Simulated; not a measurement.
# SmO6MoBa2, PBE: a self-consistent calculation at fixed positions

Program: an electronic-structure code (development build), plane waves with its own PAW datasets. The cell is strained, with displaced atoms. It was generated, and needn't be a real material.

## Input

Lengths are in Å, energies in eV and positions fractional. Keys for the starting density, mixing and convergence are left out.

```yaml
crystal:
  lattice:
    - [-0.227649, 6.23971, 0.182824]
    - [6.078452, -0.227649, 0.019731]
    - [2.911401, 2.8763, -4.291143]
  atoms:
    - { symbol: Sm, position: [0.522704, 0.495736, 0.975325] }
    - { symbol: O, position: [0.256727, 0.21824, 0.507614] }
    - { symbol: O, position: [0.790073, 0.764621, 0.472302] }
    - { symbol: Mo, position: [0.99219, 0.040291, 0.980718] }
    - { symbol: Ba, position: [0.726767, 0.275239, 0.490219] }
    - { symbol: Ba, position: [0.216372, 0.758387, 0.543866] }
    - { symbol: O, position: [0.214776, 0.144446, 0.090701] }
    - { symbol: O, position: [0.257341, 0.746019, 0.973556] }
    - { symbol: O, position: [0.794029, 0.77186, 0.971122] }
    - { symbol: O, position: [0.769213, 0.233344, 0.970472] }
kpoints:
  mp_grid: { grid: [4, 4, 4], shift: [0.5, 0.0, 0.0] }
magnetization:
  spin_polarized: false
scf:
  occupations: { method: fermi_dirac }
  lower_state_search: "off"
hamiltonian:
  pseudopotentials: { kind: paw }
  xc: pbe
basis:
  ecutwfc: 420
```

## Result

- Free energy: -28510.1695 eV per cell, -2851.0169 eV per atom (its zero depends on the PAW datasets)
- Energy extrapolated to zero smearing: -28509.7665 eV per cell
- Valence electrons: 86
- k-points at the start of the run: 32
- Spin: not polarised

Electrons near each atom are the smooth valence density's integral over a sphere (radii in Å: Sm 1.40, O 0.95, Mo 1.40, Ba 1.40). The spheres may overlap, only waves up to 11 Å⁻¹ are summed, and the values aren't ionic charges.

| Atom | Electrons |
|---|---|
| Sm 1 | 13.89 |
| O 2 | 5.60 |
| O 3 | 5.61 |
| Mo 4 | 12.91 |
| Ba 5 | 7.33 |
| Ba 6 | 7.40 |
| O 7 | 5.65 |
| O 8 | 5.55 |
| O 9 | 5.65 |
| O 10 | 5.70 |

Long-wave Fourier components of the smooth valence density, as its integral over the cell times exp(-iG·r), in electrons:

| h k l | d, Å | Re | Im |
|---|---|---|---|
| 1 0 0 | 5.221 | 3.31 | 1.95 |
| 0 1 0 | 5.012 | 3.65 | -1.47 |
| 0 1 1 | 4.967 | -2.50 | -3.09 |
| 1 0 1 | 4.937 | -0.98 | 2.02 |
| 1 -1 0 | 4.513 | 20.1 | -5.89 |
| 0 0 1 | 4.387 | 19.8 | 3.51 |
| 1 1 1 | 4.190 | 20.9 | 0.93 |
| 1 -1 -1 | 3.203 | 14.7 | 6.01 |
| 2 0 1 | 3.109 | 14.4 | 2.43 |
| 1 1 0 | 3.103 | 16.8 | -3.13 |
| 1 -1 1 | 3.091 | 11.8 | 1.60 |
| 0 2 1 | 3.033 | 14.6 | -7.16 |
| 1 1 2 | 2.962 | 13.0 | 5.07 |
| 2 -1 0 | 2.755 | -0.76 | 4.73 |

This state isn't known to be the ground state.
